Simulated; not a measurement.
# Hf2Ni2Te2, PBE: a self-consistent calculation at fixed positions

Program: an electronic-structure code (development build), plane waves with its own PAW datasets. The cell is a known structure type with other elements put in, then strained and with its atoms displaced. It was generated, and needn't be a real material.

## Input

Lengths are in Å, energies in eV and positions fractional. Keys for the starting density, mixing and convergence are left out.

```yaml
crystal:
  lattice:
    - [3.656014, 0.020964, 0.039275]
    - [0.020964, 3.656631, -0.012143]
    - [0.104127, -0.032195, 9.610604]
  atoms:
    - { symbol: Hf, position: [0.996009, 0.521475, 0.223878] }
    - { symbol: Hf, position: [0.517859, 0.017165, 0.782719] }
    - { symbol: Ni, position: [0.026295, 0.00156, 0.998143] }
    - { symbol: Ni, position: [0.521916, 0.503048, 0.00111] }
    - { symbol: Te, position: [0.003614, 0.522817, 0.651797] }
    - { symbol: Te, position: [0.498914, 0.974186, 0.35282] }
kpoints:
  mp_grid: { grid: [5, 5, 2], shift: [0.5, 0.5, 0.5] }
magnetization:
  spin_polarized: false
scf:
  occupations: { method: fermi_dirac }
  lower_state_search: "off"
hamiltonian:
  pseudopotentials: { kind: paw }
  xc: pbe
basis:
  ecutwfc: 420
```

## Result

- Free energy: -57084.0310 eV per cell, -9514.0052 eV per atom (its zero depends on the PAW datasets)
- Energy extrapolated to zero smearing: -57083.9603 eV per cell
- Valence electrons: 120
- k-points at the start of the run: 25
- Spin: not polarised

Electrons near each atom are the smooth valence density's integral over a sphere (radii in Å: Hf 1.40, Ni 1.38, Te 1.40). The spheres may overlap, only waves up to 11 Å⁻¹ are summed, and the values aren't ionic charges.

| Atom | Electrons |
|---|---|
| Hf 1 | 23.94 |
| Hf 2 | 23.96 |
| Ni 3 | 17.58 |
| Ni 4 | 17.57 |
| Te 5 | 14.29 |
| Te 6 | 14.31 |

Long-wave Fourier components of the smooth valence density, as its integral over the cell times exp(-iG·r), in electrons:

| h k l | d, Å | Re | Im |
|---|---|---|---|
| 0 0 1 | 9.609 | 26.3 | 0.15 |
| 0 0 2 | 4.804 | -16.1 | 2.05 |
| 0 1 0 | 3.656 | 0.04 | 4.03 |
| 1 0 0 | 3.655 | 0.05 | 1.95 |
| 1 0 1 | 3.441 | -1.99 | -19.3 |
| 0 1 -1 | 3.425 | -4.08 | -21.9 |
| 0 1 1 | 3.410 | 5.17 | 18.4 |
| 1 0 -1 | 3.392 | 0.85 | 19.8 |
| 0 0 3 | 3.203 | 27.8 | 0.57 |
| 1 0 2 | 2.940 | -1.86 | -31.9 |
| 0 1 -2 | 2.919 | -0.32 | -31.3 |
| 0 1 2 | 2.900 | 2.23 | 28.6 |
| 1 0 -2 | 2.879 | -0.49 | 26.5 |
| 1 1 0 | 2.600 | -22.1 | 0.96 |

This state isn't known to be the ground state.
